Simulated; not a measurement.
# La4Se3O4, LDA: a self-consistent calculation at fixed positions

Program: an electronic-structure code (development build), plane waves with its own PAW datasets. The cell is strained, with displaced atoms. It was generated, and needn't be a real material.

## Input

Lengths are in Å, energies in eV and positions fractional. Keys for the starting density, mixing and convergence are left out.

```yaml
crystal:
  lattice:
    - [-8.558175, 0.092423, -0.066157]
    - [0.044107, -4.119555, 0.045228]
    - [0.028704, 1.987066, 6.645987]
  atoms:
    - { symbol: La, position: [0.003687, 0.957907, 0.963302] }
    - { symbol: La, position: [0.489809, 0.992571, 0.037526] }
    - { symbol: La, position: [0.763244, 0.65106, 0.389204] }
    - { symbol: La, position: [0.220624, 0.671268, 0.384784] }
    - { symbol: Se, position: [0.649132, 0.339675, 0.743041] }
    - { symbol: Se, position: [0.346347, 0.421028, 0.671551] }
    - { symbol: Se, position: [0.009045, 0.35413, 0.628599] }
    - { symbol: O, position: [0.741564, 0.039154, 0.166879] }
    - { symbol: O, position: [0.252433, 0.119608, 0.179194] }
    - { symbol: O, position: [0.985684, 0.551061, 0.180211] }
    - { symbol: O, position: [0.496897, 0.642099, 0.259234] }
kpoints:
  mp_grid: { grid: [2, 5, 3], shift: [0.0, 0.0, 0.0] }
magnetization:
  spin_polarized: false
scf:
  occupations: { method: fermi_dirac, width: 0.0109 }
  lower_state_search: "off"
hamiltonian:
  pseudopotentials: { kind: paw }
  xc: lda
basis:
  ecutwfc: 420
```

## Result

- Free energy: -42694.6011 eV per cell, -3881.3274 eV per atom (its zero depends on the PAW datasets)
- Energy extrapolated to zero smearing: -42694.6011 eV per cell
- Valence electrons: 116
- k-points at the start of the run: 16
- Spin: not polarised

Electrons near each atom are the smooth valence density's integral over a sphere (radii in Å: La 1.40, Se 1.40, O 0.95). The spheres may overlap, only waves up to 11 Å⁻¹ are summed, and the values aren't ionic charges.

| Atom | Electrons |
|---|---|
| La 1 | 8.12 |
| La 2 | 8.31 |
| La 3 | 8.19 |
| La 4 | 8.30 |
| Se 5 | 14.97 |
| Se 6 | 15.00 |
| Se 7 | 15.12 |
| O 8 | 5.59 |
| O 9 | 5.63 |
| O 10 | 5.62 |
| O 11 | 5.59 |

Long-wave Fourier components of the smooth valence density, as the integral over the cell of the density times exp(-iG·r), in electrons:

| h k l | d, Å | Re | Im |
|---|---|---|---|
| 1 0 0 | 8.556 | -0.45 | -1.38 |
| 0 0 1 | 6.667 | -6.56 | 5.58 |
| 1 0 -1 | 5.298 | -4.00 | 7.45 |
| 1 0 1 | 5.221 | -5.15 | 3.15 |
| 2 0 0 | 4.278 | 4.89 | -1.73 |
| 0 1 0 | 3.959 | -19.7 | -14.1 |
| 0 1 -1 | 3.911 | -1.66 | 21.0 |
| 1 -1 0 | 3.627 | -1.48 | 3.96 |
| 2 0 -1 | 3.625 | 6.18 | -9.90 |
| 1 -1 1 | 3.578 | 0.25 | -6.90 |
| 2 0 1 | 3.576 | 11.5 | 4.63 |
| 1 1 0 | 3.559 | 0.57 | 3.48 |
| 1 1 -1 | 3.536 | 7.71 | -10.9 |
| 0 0 2 | 3.333 | -21.9 | -24.1 |

This state isn't known to be the ground state.
